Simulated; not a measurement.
# Ni2F4, ωPBEh: a self-consistent calculation at fixed positions

Program: an electronic-structure code (development build), plane waves with its own PAW datasets. The cell is a known structure type with other elements put in, then strained and with its atoms displaced. It was generated, and needn't be a real material.

## Input

Lengths are in Å, energies in eV and positions fractional. Keys for the starting density, mixing and convergence are left out.

```yaml
crystal:
  lattice:
    - [3.253842, -0.014281, -0.112658]
    - [-0.019719, 4.484779, 0.005742]
    - [0.373273, 0.003445, 4.065372]
  atoms:
    - { symbol: Ni, position: [0.972811, 0.02745, 0.946649], spin: 2.0 }
    - { symbol: Ni, position: [0.559705, 0.515708, 0.524766], spin: -2.0 }
    - { symbol: F, position: [0.980803, 0.311416, 0.35303], spin: 0.0 }
    - { symbol: F, position: [0.503306, 0.79985, 0.211886], spin: 0.0 }
    - { symbol: F, position: [0.110868, 0.748826, 0.671785], spin: 0.0 }
    - { symbol: F, position: [0.476251, 0.224193, 0.824073], spin: 0.0 }
kpoints:
  mp_grid: { grid: [6, 4, 5], shift: [0, 0, 0] }
magnetization:
  spin_polarized: true
scf:
  occupations: { method: fermi_dirac, width: 0.0849 }
hamiltonian:
  pseudopotentials: { kind: paw }
  xc: wpbeh
basis:
  ecutwfc: 420
```

## Result

- Free energy: -14911.4961 eV per cell, -2485.2493 eV per atom (its zero depends on the PAW datasets)
- Energy extrapolated to zero smearing: -14911.4961 eV per cell
- Valence electrons: 64
- k-points at the start of the run: 62
- Spin: collinear
- Total spin moment of the cell: about 0.0 μB

Electrons near each atom are the smooth valence density's integral over a sphere (radii in Å: Ni 1.38, F 0.96). The spheres may overlap, only waves up to 11 Å⁻¹ are summed, and the values aren't ionic charges. The spin moments are the program's own, from other spheres that don't overlap.

| Atom | Electrons | Spin moment, μB |
|---|---|---|
| Ni 1 | 18.09 | 1.65 |
| Ni 2 | 18.64 | -1.66 |
| F 3 | 6.84 | -0.04 |
| F 4 | 6.81 | 0.01 |
| F 5 | 6.90 | -0.01 |
| F 6 | 6.88 | 0.03 |

Long-wave Fourier components of the smooth valence density, as its integral over the cell times exp(-iG·r), in electrons:

| h k l | d, Å | Re | Im |
|---|---|---|---|
| 0 1 0 | 4.485 | 0.38 | -0.84 |
| 0 0 1 | 4.076 | -3.09 | 7.21 |
| 1 0 0 | 3.250 | -0.56 | 3.75 |
| 0 1 1 | 3.020 | 29.3 | -1.12 |
| 0 1 -1 | 3.013 | 26.1 | -7.21 |
| 1 -1 0 | 2.643 | 16.7 | 1.18 |
| 1 1 0 | 2.621 | 22.4 | -6.71 |
| 1 0 1 | 2.615 | 17.6 | 0.43 |
| 1 0 -1 | 2.474 | 11.9 | -3.70 |
| 1 -1 1 | 2.265 | 15.4 | 10.7 |
| 1 1 1 | 2.253 | -14.6 | 16.2 |
| 0 2 0 | 2.242 | 6.38 | -1.86 |
| 1 -1 -1 | 2.173 | -11.6 | -0.61 |
| 1 1 -1 | 2.159 | 12.4 | -1.90 |

This state isn't known to be the ground state.
